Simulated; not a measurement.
# Pb3La, a composed functional: a self-consistent calculation at fixed positions

Program: an electronic-structure code (development build), plane waves with its own PAW datasets. The cell is a known structure type with other elements put in, at an estimated volume, with no exact symmetry. It was generated, and needn't be a real material.

## Input

Lengths are in Å, energies in eV and positions fractional. Keys for the starting density, mixing and convergence are left out.

```yaml
crystal:
  lattice:
    - [4.94057461, 0.00074703, -0.00302873]
    - [0.00074703, 4.93554839, 0.00186555]
    - [-0.00302873, 0.00186555, 4.94065886]
  atoms:
    - { symbol: Pb, position: [0.983426, 0.568377, 0.563558] }
    - { symbol: Pb, position: [0.55062, 0.961803, 0.483985] }
    - { symbol: Pb, position: [0.408522, 0.509751, 0.036805] }
    - { symbol: La, position: [0.951774, 0.054465, 0.972415] }
kpoints:
  mp_grid: { grid: [4, 4, 4], shift: [0.0, 0.5, 0.0] }
magnetization:
  spin_polarized: false
scf:
  occupations: { method: fermi_dirac }
  lower_state_search: "off"
hamiltonian:
  pseudopotentials: { kind: paw }
  xc: { exchange: { rpbe: 0.78, rpw86: 0.22 }, correlation: pbe }
basis:
  ecutwfc: 420
```

## Result

- Free energy: -42081.0917 eV per cell, -10520.2729 eV per atom (its zero depends on the PAW datasets)
- Energy extrapolated to zero smearing: -42081.0470 eV per cell
- Valence electrons: 53
- k-points at the start of the run: 32
- Spin: not polarised

Electrons near each atom are the smooth valence density's integral over a sphere (radii in Å: Pb 1.40, La 1.40). The spheres may overlap, only waves up to 11 Å⁻¹ are summed, and the values aren't ionic charges.

| Atom | Electrons |
|---|---|
| Pb 1 | 12.14 |
| Pb 2 | 12.11 |
| Pb 3 | 12.07 |
| La 4 | 8.28 |

Long-wave Fourier components of the smooth valence density, as its integral over the cell times exp(-iG·r), in electrons:

| h k l | d, Å | Re | Im |
|---|---|---|---|
| 0 0 1 | 4.941 | -3.07 | 1.90 |
| 1 0 0 | 4.941 | -1.68 | 0.81 |
| 0 1 0 | 4.936 | -3.33 | 5.29 |
| 1 0 -1 | 3.496 | -0.73 | -13.3 |
| 0 1 1 | 3.493 | -5.68 | -7.54 |
| 1 1 0 | 3.492 | -4.34 | 7.51 |
| 1 0 1 | 3.491 | -3.56 | 0.07 |
| 1 -1 0 | 3.491 | -3.88 | 8.30 |
| 0 1 -1 | 3.490 | -4.11 | -5.39 |
| 1 -1 -1 | 2.853 | 17.6 | 8.38 |
| 1 1 -1 | 2.852 | 22.7 | 3.28 |
| 1 1 1 | 2.851 | 22.7 | -2.06 |
| 1 -1 1 | 2.849 | 22.3 | 3.26 |
| 0 0 2 | 2.470 | 17.7 | -4.81 |

This state isn't known to be the ground state.
